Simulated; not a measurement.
# GdTi5, r2SCAN +U: a self-consistent calculation at fixed positions

Program: an electronic-structure code (development build), plane waves with its own PAW datasets. The cell is a known structure type with other elements put in, at an estimated volume. It was generated, and needn't be a real material.

## Input

Lengths are in Å, energies in eV and positions fractional. Keys for the starting density, mixing and convergence are left out.

```yaml
crystal:
  lattice:
    - [5.32916645, 0.0, 0.0]
    - [-2.66458322, 4.61519494, 0.0]
    - [0.0, 0.0, 4.44028481]
  atoms:
    - { symbol: Gd, position: [0.0, 0.0, 0.0], spin: 7.0 }
    - { symbol: Ti, position: [0.5, 0.0, 0.5], spin: 1.0 }
    - { symbol: Ti, position: [0.5, 0.5, 0.5], spin: 1.0 }
    - { symbol: Ti, position: [0.0, 0.5, 0.5], spin: 1.0 }
    - { symbol: Ti, position: [0.3333, 0.6667, 0.0], spin: 1.0 }
    - { symbol: Ti, position: [0.6666, 0.3333, 0.0], spin: 1.0 }
kpoints:
  mp_grid: { grid: [4, 4, 4], shift: [0.0, 0.0, 0.5] }
magnetization:
  spin_polarized: true
scf:
  occupations: { method: gaussian, width: 0.2283 }
hamiltonian:
  pseudopotentials: { kind: paw }
  xc: r2scan
  hubbard:
    projectors: all-electron-ortho-atomic
    sites:
      - { species: Gd, l: f, u_eff: 2.37 }
      - { species: Ti, l: d, u_eff: 2.86 }
basis:
  ecutwfc: 500
```

## Result

- Free energy: -21852.1969 eV per cell, -3642.0328 eV per atom (its zero depends on the PAW datasets)
- Energy extrapolated to zero smearing: -21852.1408 eV per cell
- Valence electrons: 78
- k-points at the start of the run: 32 (the crystal's symmetry wasn't imposed)
- Spin: collinear
- Total spin moment of the cell: about 14.8 μB

Electrons near each atom are the smooth valence density's integral over a sphere (radii in Å: Gd 1.40, Ti 1.40). The spheres may overlap, only waves up to 11 Å⁻¹ are summed, and the values aren't ionic charges. The spin moments are the program's own, from other spheres that don't overlap.

| Atom | Electrons | Spin moment, μB |
|---|---|---|
| Gd 1 | 15.84 | 7.29 |
| Ti 2 | 11.20 | 1.64 |
| Ti 3 | 11.20 | -1.17 |
| Ti 4 | 11.20 | 1.64 |
| Ti 5 | 11.14 | 1.41 |
| Ti 6 | 11.14 | 1.41 |

Long-wave Fourier components of the smooth valence density, as its integral over the cell times exp(-iG·r), in electrons:

| h k l | d, Å | Re | Im |
|---|---|---|---|
| 0 1 0 | 4.615 | -5.18 | 0.00 |
| 1 0 0 | 4.615 | -5.18 | 0.00 |
| 1 -1 0 | 4.615 | -5.14 | 0.00 |
| 0 0 1 | 4.440 | 4.20 | 0.00 |
| 0 1 1 | 3.200 | 11.0 | 0.00 |
| 0 1 -1 | 3.200 | 11.0 | 0.00 |
| 1 0 1 | 3.200 | 11.0 | 0.00 |
| 1 0 -1 | 3.200 | 11.0 | 0.00 |
| 1 -1 1 | 3.200 | 11.0 | 0.00 |
| 1 -1 -1 | 3.200 | 11.0 | 0.00 |
| 1 1 0 | 2.665 | 15.9 | 0.00 |
| 1 -2 0 | 2.665 | 16.0 | 0.00 |
| 2 -1 0 | 2.665 | 16.0 | 0.01 |
| 0 2 0 | 2.308 | 19.4 | 0.00 |

This state isn't known to be the ground state.
